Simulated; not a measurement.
# B10H18, r2SCAN: a self-consistent calculation at fixed positions

Program: an electronic-structure code (development build), plane waves with its own PAW datasets. The cell is disordered. It was generated, and needn't be a real material.

## Input

Lengths are in Å, energies in eV and positions fractional. Keys for the starting density, mixing and convergence are left out.

```yaml
crystal:
  lattice:
    - [6.246376, -0.242777, -0.26152]
    - [-0.213916, 6.062542, -0.221094]
    - [0.814229, -0.413563, 7.695231]
  atoms:
    - { symbol: B, position: [0.323975, 0.466714, 0.532824] }
    - { symbol: B, position: [0.633182, 0.896407, 0.706965] }
    - { symbol: H, position: [0.163136, 0.775028, 0.574723] }
    - { symbol: H, position: [0.10596, 0.587096, 0.004954] }
    - { symbol: H, position: [0.032991, 0.00639, 0.545908] }
    - { symbol: H, position: [0.361557, 0.255918, 0.739471] }
    - { symbol: H, position: [0.219663, 0.096034, 0.383158] }
    - { symbol: H, position: [0.294846, 0.761633, 0.765852] }
    - { symbol: H, position: [0.313249, 0.427694, 0.052772] }
    - { symbol: H, position: [0.840833, 0.801119, 0.468164] }
    - { symbol: H, position: [0.923877, 0.70028, 0.68987] }
    - { symbol: H, position: [0.758764, 0.26738, 0.424926] }
    - { symbol: B, position: [0.627621, 0.304262, 0.909782] }
    - { symbol: B, position: [0.03392, 0.343513, 0.239132] }
    - { symbol: B, position: [0.525405, 0.314308, 0.241788] }
    - { symbol: B, position: [0.760197, 0.97554, 0.088489] }
    - { symbol: B, position: [0.098333, 0.160946, 0.915664] }
    - { symbol: B, position: [0.509061, 0.878527, 0.373971] }
    - { symbol: B, position: [0.92956, 0.332477, 0.659311] }
    - { symbol: B, position: [0.332625, 0.887376, 0.063236] }
    - { symbol: H, position: [0.808276, 0.697531, 0.250594] }
    - { symbol: H, position: [0.586176, 0.219707, 0.602059] }
    - { symbol: H, position: [0.891047, 0.033177, 0.352263] }
    - { symbol: H, position: [0.085241, 0.846503, 0.282098] }
    - { symbol: H, position: [0.709139, 0.670642, 0.904573] }
    - { symbol: H, position: [0.32873, 0.008499, 0.614808] }
    - { symbol: H, position: [0.995051, 0.577847, 0.469391] }
    - { symbol: H, position: [0.428069, 0.592215, 0.889941] }
kpoints:
  mp_grid: { grid: [3, 3, 3], shift: [0.5, 0.5, 0.0] }
magnetization:
  spin_polarized: false
scf:
  occupations: { method: fermi_dirac }
  lower_state_search: "off"
hamiltonian:
  pseudopotentials: { kind: paw }
  xc: r2scan
basis:
  ecutwfc: 500
```

## Result

- Free energy: -1787.8364 eV per cell, -63.8513 eV per atom (its zero depends on the PAW datasets)
- Energy extrapolated to zero smearing: -1787.7092 eV per cell
- Valence electrons: 48
- k-points at the start of the run: 14
- Spin: not polarised

Electrons near each atom are the smooth valence density's integral over a sphere (radii in Å: B 1.15, H 0.66). The spheres may overlap, only waves up to 11 Å⁻¹ are summed, and the values aren't ionic charges.

| Atom | Electrons |
|---|---|
| B 1 | 1.89 |
| B 2 | 1.89 |
| H 3 | 0.46 |
| H 4 | 0.44 |
| H 5 | 0.46 |
| H 6 | 0.47 |
| H 7 | 0.45 |
| H 8 | 0.45 |
| H 9 | 0.45 |
| H 10 | 0.45 |
| H 11 | 0.45 |
| H 12 | 0.46 |
| B 13 | 1.91 |
| B 14 | 1.88 |
| B 15 | 1.90 |
| B 16 | 1.90 |
| B 17 | 1.89 |
| B 18 | 1.89 |
| B 19 | 1.92 |
| B 20 | 1.88 |
| H 21 | 0.44 |
| H 22 | 0.45 |
| H 23 | 0.45 |
| H 24 | 0.44 |
| H 25 | 0.45 |
| H 26 | 0.44 |
| H 27 | 0.46 |
| H 28 | 0.44 |

Long-wave Fourier components of the smooth valence density, as its integral over the cell times exp(-iG·r), in electrons:

| h k l | d, Å | Re | Im |
|---|---|---|---|
| 0 0 1 | 7.702 | -1.32 | -0.12 |
| 1 0 0 | 6.229 | -0.85 | -0.22 |
| 0 1 0 | 6.030 | 2.75 | -2.58 |
| 1 0 1 | 4.990 | -1.46 | -0.61 |
| 0 1 -1 | 4.967 | 0.29 | 0.11 |
| 1 0 -1 | 4.709 | -1.88 | 0.79 |
| 0 1 1 | 4.556 | 0.02 | -2.06 |
| 1 -1 0 | 4.485 | -1.28 | 2.28 |
| 1 1 0 | 4.195 | -0.76 | 0.90 |
| 1 -1 1 | 4.073 | 0.78 | 0.02 |
| 0 0 2 | 3.851 | 0.81 | -0.62 |
| 1 1 -1 | 3.719 | 0.29 | -1.05 |
| 1 -1 -1 | 3.705 | 1.01 | 0.90 |
| 1 1 1 | 3.651 | 2.22 | -0.71 |

This state isn't known to be the ground state.
